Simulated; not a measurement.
# Tl2Tm2, PBE: a self-consistent calculation at fixed positions

Program: an electronic-structure code (development build), plane waves with its own PAW datasets. The cell matches entry 2310451 of the Crystallography Open Database, at 0.974 times its volume per atom.

## Input

Lengths are in Å, energies in eV and positions fractional. Keys for the starting density, mixing and convergence are left out.

```yaml
crystal:
  lattice:
    - [3.63826137, 3.63826137, 0.0]
    - [0.0, 3.63826137, 3.63826137]
    - [3.63826137, 0.0, 3.63826137]
  atoms:
    - { symbol: Tl, position: [0.0, 0.0, 0.0] }
    - { symbol: Tl, position: [0.5, 0.5, 0.5] }
    - { symbol: Tm, position: [0.25, 0.25, 0.25], spin: 2.0 }
    - { symbol: Tm, position: [0.75, 0.75, 0.75], spin: -2.0 }
kpoints:
  mp_grid: { grid: [4, 4, 4], shift: [0.0, 0.0, 0.0] }
magnetization:
  spin_polarized: true
scf:
  occupations: { method: cold, width: 0.0197 }
hamiltonian:
  pseudopotentials: { kind: paw }
  xc: pbe
basis:
  ecutwfc: 420
```

## Result

- Free energy: -48712.5546 eV per cell, -12178.1386 eV per atom (its zero depends on the PAW datasets)
- Energy extrapolated to zero smearing: -48712.5549 eV per cell
- Valence electrons: 72
- k-points at the start of the run: 36 (the crystal's symmetry wasn't imposed)
- Spin: collinear
- Total spin moment of the cell: about 0.0 μB

Electrons near each atom are the smooth valence density's integral over a sphere (radii in Å: Tl 1.40, Tm 1.40). The spheres may overlap, only waves up to 11 Å⁻¹ are summed, and the values aren't ionic charges. The spin moments are the program's own, from other spheres that don't overlap.

| Atom | Electrons | Spin moment, μB |
|---|---|---|
| Tl 1 | 11.60 | 0.00 |
| Tl 2 | 11.60 | 0.00 |
| Tm 3 | 20.86 | 1.21 |
| Tm 4 | 20.87 | -1.21 |

Long-wave Fourier components of the smooth valence density, as its integral over the cell times exp(-iG·r), in electrons:

| h k l | d, Å | Re | Im |
|---|---|---|---|
| 0 1 1 | 3.638 | -18.1 | 0.00 |
| 1 0 1 | 3.638 | -18.1 | 0.00 |
| 1 1 0 | 3.638 | -18.1 | 0.00 |
| 0 1 -1 | 2.573 | 40.0 | 0.00 |
| 1 0 -1 | 2.573 | 40.0 | 0.00 |
| 1 1 2 | 2.573 | 40.0 | 0.00 |
| 1 2 1 | 2.573 | 40.0 | 0.00 |
| 1 -1 0 | 2.573 | 40.0 | 0.00 |
| 2 1 1 | 2.573 | 40.0 | 0.00 |
| 0 0 2 | 2.101 | -16.4 | 0.00 |
| 0 2 0 | 2.101 | -16.4 | 0.00 |
| 2 0 0 | 2.101 | -16.4 | 0.00 |
| 2 2 2 | 2.101 | -16.4 | 0.00 |
| 0 2 2 | 1.819 | 27.3 | 0.00 |

This state isn't known to be the ground state. An open f shell has many self-consistent states, and a run often ends in a higher one.
